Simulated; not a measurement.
# Br6Rb2Li, r2SCAN: a self-consistent calculation at fixed positions

Program: an electronic-structure code (development build), plane waves with its own PAW datasets. The cell is a known structure type with other elements put in, at an estimated volume. It was generated, and needn't be a real material.

## Input

Lengths are in Å, energies in eV and positions fractional. Keys for the starting density, mixing and convergence are left out.

```yaml
crystal:
  lattice:
    - [0.0, 5.376731, 5.376731]
    - [5.376731, 0.0, 5.376731]
    - [5.376731, 5.376731, 0.0]
  atoms:
    - { symbol: Br, position: [0.75, 0.25, 0.25] }
    - { symbol: Br, position: [0.25, 0.75, 0.25] }
    - { symbol: Br, position: [0.25, 0.75, 0.75] }
    - { symbol: Br, position: [0.75, 0.25, 0.75] }
    - { symbol: Br, position: [0.25, 0.25, 0.75] }
    - { symbol: Br, position: [0.75, 0.75, 0.25] }
    - { symbol: Rb, position: [0.25, 0.25, 0.25] }
    - { symbol: Rb, position: [0.75, 0.75, 0.75] }
    - { symbol: Li, position: [0.0, 0.0, 0.0] }
kpoints:
  mp_grid: { grid: [3, 3, 3], shift: [0.0, 0.0, 0.0] }
magnetization:
  spin_polarized: false
scf:
  occupations: { method: fermi_dirac }
  lower_state_search: "off"
hamiltonian:
  pseudopotentials: { kind: paw }
  xc: r2scan
basis:
  ecutwfc: 500
```

## Result

- Free energy: -23527.5447 eV per cell, -2614.1716 eV per atom (its zero depends on the PAW datasets)
- Energy extrapolated to zero smearing: -23527.2973 eV per cell
- Valence electrons: 63
- k-points at the start of the run: 4
- Spin: not polarised

Electrons near each atom are the smooth valence density's integral over a sphere (radii in Å: Br 1.40, Rb 1.40, Li 1.40). The spheres may overlap, only waves up to 11 Å⁻¹ are summed, and the values aren't ionic charges.

| Atom | Electrons |
|---|---|
| Br 1 | 5.92 |
| Br 2 | 5.92 |
| Br 3 | 5.92 |
| Br 4 | 5.92 |
| Br 5 | 5.92 |
| Br 6 | 5.92 |
| Rb 7 | 7.44 |
| Rb 8 | 7.44 |
| Li 9 | 2.62 |

Long-wave Fourier components of the smooth valence density, as its integral over the cell times exp(-iG·r), in electrons:

| h k l | d, Å | Re | Im |
|---|---|---|---|
| 0 0 1 | 6.208 | 2.47 | 0.00 |
| 0 1 0 | 6.208 | 2.47 | 0.00 |
| 1 0 0 | 6.208 | 2.47 | 0.00 |
| 1 1 1 | 6.208 | 2.47 | 0.00 |
| 0 1 1 | 5.377 | -0.27 | 0.00 |
| 1 0 1 | 5.377 | -0.27 | 0.00 |
| 1 1 0 | 5.377 | -0.27 | 0.00 |
| 1 2 1 | 3.802 | 4.58 | 0.00 |
| 2 1 1 | 3.802 | 4.58 | 0.00 |
| 0 1 -1 | 3.802 | 4.58 | 0.00 |
| 1 0 -1 | 3.802 | 4.58 | 0.00 |
| 1 1 2 | 3.802 | 4.58 | 0.00 |
| 1 -1 0 | 3.802 | 4.58 | 0.00 |
| 0 1 2 | 3.242 | 1.85 | 0.00 |

This state isn't known to be the ground state.
